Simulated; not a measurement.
# Cu6As2S8, PBE: a self-consistent calculation at fixed positions

Program: an electronic-structure code (development build), plane waves with its own PAW datasets. The cell is strained, with displaced atoms. It was generated, and needn't be a real material.

## Input

Lengths are in Å, energies in eV and positions fractional. Keys for the starting density, mixing and convergence are left out.

```yaml
crystal:
  lattice:
    - [7.67479, 0.26215, 0.199275]
    - [0.22777, 6.559217, 0.179164]
    - [0.165385, 0.171139, 6.146135]
  atoms:
    - { symbol: Cu, position: [0.989208, 0.172915, 0.494561] }
    - { symbol: Cu, position: [0.498877, 0.857014, 0.954601] }
    - { symbol: Cu, position: [0.241833, 0.321281, 0.009614] }
    - { symbol: Cu, position: [0.231001, 0.656807, 0.494088] }
    - { symbol: Cu, position: [0.763753, 0.282544, 0.063986] }
    - { symbol: Cu, position: [0.726215, 0.696557, 0.498109] }
    - { symbol: As, position: [0.016022, 0.814471, 0.042871] }
    - { symbol: As, position: [0.506462, 0.185093, 0.486961] }
    - { symbol: S, position: [0.019539, 0.792519, 0.348665] }
    - { symbol: S, position: [0.509187, 0.186347, 0.855422] }
    - { symbol: S, position: [0.986768, 0.144442, 0.881589] }
    - { symbol: S, position: [0.524887, 0.915899, 0.364869] }
    - { symbol: S, position: [0.255504, 0.350015, 0.353561] }
    - { symbol: S, position: [0.223639, 0.65228, 0.884934] }
    - { symbol: S, position: [0.725854, 0.29484, 0.407977] }
    - { symbol: S, position: [0.761926, 0.656952, 0.916388] }
kpoints:
  mp_grid: { grid: [3, 3, 3], shift: [0.5, 0.0, 0.5] }
magnetization:
  spin_polarized: false
scf:
  occupations: { method: fermi_dirac }
  lower_state_search: "off"
hamiltonian:
  pseudopotentials: { kind: paw }
  xc: pbe
basis:
  ecutwfc: 420
```

## Result

- Free energy: -56677.3401 eV per cell, -3542.3338 eV per atom (its zero depends on the PAW datasets)
- Energy extrapolated to zero smearing: -56677.3342 eV per cell
- Valence electrons: 192
- k-points at the start of the run: 14
- Spin: not polarised

Electrons near each atom are the smooth valence density's integral over a sphere (radii in Å: Cu 1.40, As 1.40, S 1.32). The spheres may overlap, only waves up to 11 Å⁻¹ are summed, and the values aren't ionic charges.

| Atom | Electrons |
|---|---|
| Cu 1 | 18.45 |
| Cu 2 | 18.44 |
| Cu 3 | 18.78 |
| Cu 4 | 18.84 |
| Cu 5 | 18.80 |
| Cu 6 | 18.37 |
| As 7 | 14.88 |
| As 8 | 15.19 |
| S 9 | 6.06 |
| S 10 | 5.46 |
| S 11 | 5.43 |
| S 12 | 5.75 |
| S 13 | 5.52 |
| S 14 | 5.55 |
| S 15 | 5.98 |
| S 16 | 5.26 |

Long-wave Fourier components of the smooth valence density, as its integral over the cell times exp(-iG·r), in electrons:

| h k l | d, Å | Re | Im |
|---|---|---|---|
| 1 0 0 | 7.654 | 2.10 | 1.14 |
| 0 1 0 | 6.541 | 3.73 | -5.47 |
| 0 0 1 | 6.133 | -1.05 | -10.4 |
| 1 1 0 | 5.145 | -2.38 | 6.29 |
| 1 0 1 | 4.907 | 0.35 | -12.3 |
| 1 -1 0 | 4.816 | -8.99 | 14.2 |
| 1 0 -1 | 4.673 | -7.95 | 3.49 |
| 0 1 1 | 4.596 | -2.58 | -5.63 |
| 0 1 -1 | 4.361 | 12.3 | -10.6 |
| 1 1 1 | 4.096 | 0.57 | -9.19 |
| 2 0 0 | 3.827 | -8.27 | -11.5 |
| 1 1 -1 | 3.804 | -13.7 | 5.19 |
| 1 -1 -1 | 3.801 | -0.34 | -3.71 |
| 1 -1 1 | 3.775 | -13.4 | 1.44 |

This state isn't known to be the ground state.
